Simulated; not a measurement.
# GdBi, r2SCAN: a self-consistent calculation at fixed positions

Program: an electronic-structure code (development build), plane waves with its own PAW datasets. The cell is a known structure type with other elements put in, at an estimated volume. It was generated, and needn't be a real material.

## Input

Lengths are in Å, energies in eV and positions fractional. Keys for the starting density, mixing and convergence are left out.

```yaml
crystal:
  lattice:
    - [0.0, 3.292086, 3.292086]
    - [3.292086, 0.0, 3.292086]
    - [3.292086, 3.292086, 0.0]
  atoms:
    - { symbol: Gd, position: [0.0, 0.0, 0.0] }
    - { symbol: Bi, position: [0.5, 0.5, 0.5] }
kpoints:
  mp_grid: { grid: [5, 5, 5], shift: [0.0, 0.0, 0.0] }
magnetization:
  spin_polarized: false
scf:
  occupations: { method: fermi_dirac }
  lower_state_search: standard
hamiltonian:
  pseudopotentials: { kind: paw }
  xc: r2scan
basis:
  ecutwfc: 500
```

## Result

- Free energy: -21751.3984 eV per cell, -10875.6992 eV per atom (its zero depends on the PAW datasets)
- Energy extrapolated to zero smearing: -21751.3274 eV per cell
- Valence electrons: 33
- k-points at the start of the run: 63 (the crystal's symmetry wasn't imposed)
- Spin: not polarised

Electrons near each atom are the smooth valence density's integral over a sphere (radii in Å: Gd 1.40, Bi 1.40). The spheres may overlap, only waves up to 11 Å⁻¹ are summed, and the values aren't ionic charges.

| Atom | Electrons |
|---|---|
| Gd 1 | 15.71 |
| Bi 2 | 13.01 |

Long-wave Fourier components of the smooth valence density, as its integral over the cell times exp(-iG·r), in electrons:

| h k l | d, Å | Re | Im |
|---|---|---|---|
| 0 0 1 | 3.801 | 2.51 | 0.00 |
| 0 1 0 | 3.801 | 2.51 | 0.00 |
| 1 0 0 | 3.801 | 2.51 | 0.00 |
| 1 1 1 | 3.801 | 2.51 | 0.00 |
| 0 1 1 | 3.292 | 20.0 | 0.00 |
| 1 0 1 | 3.292 | 20.0 | 0.00 |
| 1 1 0 | 3.292 | 20.0 | 0.00 |
| 0 1 -1 | 2.328 | 13.8 | 0.00 |
| 1 0 -1 | 2.328 | 13.8 | 0.00 |
| 1 1 2 | 2.328 | 13.8 | 0.00 |
| 1 2 1 | 2.328 | 13.8 | 0.00 |
| 1 -1 0 | 2.328 | 13.8 | 0.00 |
| 2 1 1 | 2.328 | 13.8 | 0.00 |
| 0 2 1 | 1.985 | 2.40 | 0.00 |

This state isn't known to be the ground state.
